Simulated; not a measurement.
# O6VTiCl2Sm2, PBE: a self-consistent calculation at fixed positions

Program: an electronic-structure code (development build), plane waves with its own PAW datasets. The cell is a crystal's, with a point defect. It was generated, and needn't be a real material.

## Input

Lengths are in Å, energies in eV and positions fractional. Keys for the starting density, mixing and convergence are left out.

```yaml
crystal:
  lattice:
    - [-0.057847, 3.873772, 0.085805]
    - [4.775784, -2.008175, -0.004413]
    - [-2.028068, 1.755107, -9.518948]
  atoms:
    - { symbol: O, position: [0.645926, 0.03731, 0.741561] }
    - { symbol: O, position: [0.347099, 0.965628, 0.258864] }
    - { symbol: V, position: [0.621916, 0.81444, 0.567842] }
    - { symbol: Ti, position: [0.381702, 0.196185, 0.434053] }
    - { symbol: O, position: [0.425248, 0.468752, 0.618547] }
    - { symbol: O, position: [0.57246, 0.52846, 0.379532] }
    - { symbol: Cl, position: [0.105223, 0.315247, 0.096564] }
    - { symbol: Cl, position: [0.888689, 0.678104, 0.904304] }
    - { symbol: Sm, position: [0.220527, 0.226665, 0.795816] }
    - { symbol: Sm, position: [0.780749, 0.767784, 0.204546] }
    - { symbol: O, position: [0.840785, 0.120612, 0.440029] }
    - { symbol: O, position: [0.163237, 0.892876, 0.559047] }
kpoints:
  mp_grid: { grid: [5, 4, 2], shift: [0.0, 0.0, 0.0] }
magnetization:
  spin_polarized: false
scf:
  occupations: { method: fermi_dirac }
  lower_state_search: "off"
hamiltonian:
  pseudopotentials: { kind: paw }
  xc: pbe
basis:
  ecutwfc: 420
```

## Result

- Free energy: -27474.0339 eV per cell, -2289.5028 eV per atom (its zero depends on the PAW datasets)
- Energy extrapolated to zero smearing: -27473.2336 eV per cell
- Valence electrons: 107
- k-points at the start of the run: 22
- Spin: not polarised

Electrons near each atom are the smooth valence density's integral over a sphere (radii in Å: O 0.95, V 1.40, Ti 1.40, Cl 1.28, Sm 1.40). The spheres may overlap, only waves up to 11 Å⁻¹ are summed, and the values aren't ionic charges.

| Atom | Electrons |
|---|---|
| O 1 | 5.79 |
| O 2 | 5.80 |
| V 3 | 13.41 |
| Ti 4 | 12.47 |
| O 5 | 5.75 |
| O 6 | 5.79 |
| Cl 7 | 6.28 |
| Cl 8 | 6.28 |
| Sm 9 | 13.87 |
| Sm 10 | 13.85 |
| O 11 | 5.74 |
| O 12 | 5.73 |

Long-wave Fourier components of the smooth valence density, as its integral over the cell times exp(-iG·r), in electrons:

| h k l | d, Å | Re | Im |
|---|---|---|---|
| 0 0 1 | 9.538 | -22.4 | 0.40 |
| 0 0 2 | 4.769 | -5.29 | -0.80 |
| 0 1 0 | 4.636 | 13.7 | 0.15 |
| 0 1 -1 | 4.571 | -20.3 | -1.13 |
| 0 1 1 | 3.858 | 0.91 | 0.44 |
| 0 1 -2 | 3.748 | -22.3 | 0.99 |
| 1 -1 1 | 3.585 | -11.2 | -1.07 |
| 1 0 0 | 3.542 | -11.4 | 0.67 |
| 1 -1 0 | 3.531 | 28.8 | 0.35 |
| 1 0 1 | 3.392 | 27.9 | -1.11 |
| 1 0 -1 | 3.254 | 10.3 | 0.07 |
| 1 -1 2 | 3.205 | 10.3 | 0.85 |
| 0 0 3 | 3.179 | -17.1 | 1.14 |
| 1 -1 -1 | 3.092 | 3.82 | -0.94 |

This state isn't known to be the ground state.
